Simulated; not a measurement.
# Se4Ce2Rb2, PBE: a self-consistent calculation at fixed positions

Program: an electronic-structure code (development build), plane waves with its own PAW datasets. The cell is a known structure type with other elements put in, at an estimated volume. It was generated, and needn't be a real material.

## Input

Lengths are in Å, energies in eV and positions fractional. Keys for the starting density, mixing and convergence are left out.

```yaml
crystal:
  lattice:
    - [0.0, 7.46613526, 0.0]
    - [-2.15529187, 1.24435554, 8.04665497]
    - [2.15529187, 1.24435554, 8.04665497]
  atoms:
    - { symbol: Se, position: [0.38364, 0.84908, 0.84908] }
    - { symbol: Se, position: [0.88364, 0.34908, 0.34908] }
    - { symbol: Se, position: [0.11636, 0.65092, 0.65092] }
    - { symbol: Se, position: [0.61636, 0.15092, 0.15092] }
    - { symbol: Ce, position: [0.25, 0.25, 0.25], spin: 1.0 }
    - { symbol: Ce, position: [0.75, 0.75, 0.75], spin: -1.0 }
    - { symbol: Rb, position: [0.0, 0.0, 0.0] }
    - { symbol: Rb, position: [0.5, 0.5, 0.5] }
kpoints:
  mp_grid: { grid: [3, 4, 4], shift: [0.5, 0.0, 0.0] }
magnetization:
  spin_polarized: true
scf:
  occupations: { method: gaussian, width: 0.0544 }
hamiltonian:
  pseudopotentials: { kind: paw }
  xc: pbe
basis:
  ecutwfc: 420
```

## Result

- Free energy: -41575.6266 eV per cell, -5196.9533 eV per atom (its zero depends on the PAW datasets)
- Energy extrapolated to zero smearing: -41575.6265 eV per cell
- Valence electrons: 106
- k-points at the start of the run: 17
- Spin: collinear
- Total spin moment of the cell: about -2.0 μB

Electrons near each atom are the smooth valence density's integral over a sphere (radii in Å: Se 1.40, Ce 1.40, Rb 1.40). The spheres may overlap, only waves up to 11 Å⁻¹ are summed, and the values aren't ionic charges. The spin moments are the program's own, from other spheres that don't overlap.

| Atom | Electrons | Spin moment, μB |
|---|---|---|
| Se 1 | 15.11 | 0.02 |
| Se 2 | 15.11 | 0.02 |
| Se 3 | 15.11 | 0.02 |
| Se 4 | 15.11 | 0.02 |
| Ce 5 | 9.31 | -0.97 |
| Ce 6 | 9.31 | -0.97 |
| Rb 7 | 7.48 | 0.00 |
| Rb 8 | 7.48 | 0.00 |

Long-wave Fourier components of the smooth valence density, as its integral over the cell times exp(-iG·r), in electrons:

| h k l | d, Å | Re | Im |
|---|---|---|---|
| 0 1 1 | 8.047 | -24.3 | 0.00 |
| 0 2 2 | 4.023 | -16.3 | 0.00 |
| 1 0 1 | 3.689 | 3.63 | 0.00 |
| 1 1 0 | 3.689 | 3.63 | 0.00 |
| 2 0 0 | 3.689 | 3.63 | 0.00 |
| 1 0 -1 | 3.566 | -25.5 | 0.00 |
| 1 -1 0 | 3.566 | -25.5 | 0.00 |
| 2 1 1 | 3.566 | -25.5 | 0.00 |
| 1 2 1 | 3.175 | 60.3 | 0.00 |
| 1 1 2 | 3.175 | 60.3 | 0.00 |
| 2 -1 -1 | 3.175 | 60.3 | 0.00 |
| 1 -2 -1 | 2.953 | 21.5 | 0.00 |
| 1 -1 -2 | 2.953 | 21.5 | 0.00 |
| 2 2 2 | 2.953 | 21.5 | 0.00 |

This state isn't known to be the ground state. An open f shell has many self-consistent states, and a run often ends in a higher one.
